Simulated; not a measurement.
# Nb10Si6, a composed functional: a self-consistent calculation at fixed positions

Program: an electronic-structure code (development build), plane waves with its own PAW datasets. The cell matches entry 1539187 of the Crystallography Open Database, at 0.996 times its volume per atom.

## Input

Lengths are in Å, energies in eV and positions fractional. Keys for the starting density, mixing and convergence are left out.

```yaml
crystal:
  lattice:
    - [7.52541219, 0.0, 0.0]
    - [-3.7627061, 6.51720069, 0.0]
    - [0.0, 0.0, 5.24162534]
  atoms:
    - { symbol: Nb, position: [0.25, 0.0, 0.25] }
    - { symbol: Nb, position: [0.25, 0.25, 0.75] }
    - { symbol: Nb, position: [0.0, 0.25, 0.25] }
    - { symbol: Nb, position: [0.75, 0.0, 0.75] }
    - { symbol: Nb, position: [0.75, 0.75, 0.25] }
    - { symbol: Nb, position: [0.0, 0.75, 0.75] }
    - { symbol: Si, position: [0.61, 0.0, 0.25] }
    - { symbol: Si, position: [0.61, 0.61, 0.75] }
    - { symbol: Si, position: [0.0, 0.61, 0.25] }
    - { symbol: Si, position: [0.39, 0.0, 0.75] }
    - { symbol: Si, position: [0.39, 0.39, 0.25] }
    - { symbol: Si, position: [0.0, 0.39, 0.75] }
    - { symbol: Nb, position: [0.3333, 0.6667, 0.0] }
    - { symbol: Nb, position: [0.6666, 0.3333, 0.5] }
    - { symbol: Nb, position: [0.6667, 0.3333, 0.0] }
    - { symbol: Nb, position: [0.3334, 0.6667, 0.5] }
kpoints:
  mp_grid: { grid: [3, 3, 4], shift: [0.0, 0.0, 0.0] }
magnetization:
  spin_polarized: false
scf:
  occupations: { method: fermi_dirac }
  lower_state_search: "off"
hamiltonian:
  pseudopotentials: { kind: paw }
  xc: { exchange: slater, correlation: pbe }
basis:
  ecutwfc: 420
```

## Result

- Free energy: -47551.8675 eV per cell, -2971.9917 eV per atom (its zero depends on the PAW datasets)
- Energy extrapolated to zero smearing: -47551.7005 eV per cell
- Valence electrons: 154
- k-points at the start of the run: 14
- Spin: not polarised

Electrons near each atom are the smooth valence density's integral over a sphere (radii in Å: Nb 1.40, Si 1.40). The spheres may overlap, only waves up to 11 Å⁻¹ are summed, and the values aren't ionic charges.

| Atom | Electrons |
|---|---|
| Nb 1 | 11.34 |
| Nb 2 | 11.33 |
| Nb 3 | 11.33 |
| Nb 4 | 11.34 |
| Nb 5 | 11.33 |
| Nb 6 | 11.33 |
| Si 7 | 3.82 |
| Si 8 | 3.81 |
| Si 9 | 3.81 |
| Si 10 | 3.82 |
| Si 11 | 3.81 |
| Si 12 | 3.81 |
| Nb 13 | 11.70 |
| Nb 14 | 11.70 |
| Nb 15 | 11.70 |
| Nb 16 | 11.70 |

Long-wave Fourier components of the smooth valence density, as its integral over the cell times exp(-iG·r), in electrons:

| h k l | d, Å | Re | Im |
|---|---|---|---|
| 0 1 0 | 6.517 | -3.33 | 0.00 |
| 1 -1 0 | 6.517 | -3.34 | 0.00 |
| 1 0 0 | 6.517 | -3.34 | 0.00 |
| 1 1 0 | 3.763 | 12.2 | 0.00 |
| 1 -2 0 | 3.763 | 12.2 | 0.00 |
| 2 -1 0 | 3.763 | 12.2 | 0.00 |
| 0 2 0 | 3.259 | -26.0 | 0.00 |
| 2 -2 0 | 3.259 | -26.0 | 0.00 |
| 2 0 0 | 3.259 | -26.0 | 0.00 |
| 1 1 1 | 3.057 | -22.4 | 0.00 |
| 1 1 -1 | 3.057 | 22.4 | 0.00 |
| 1 -2 1 | 3.057 | -22.4 | 0.00 |
| 1 -2 -1 | 3.057 | 22.4 | 0.00 |
| 2 -1 1 | 3.057 | 22.4 | 0.00 |

This state isn't known to be the ground state.
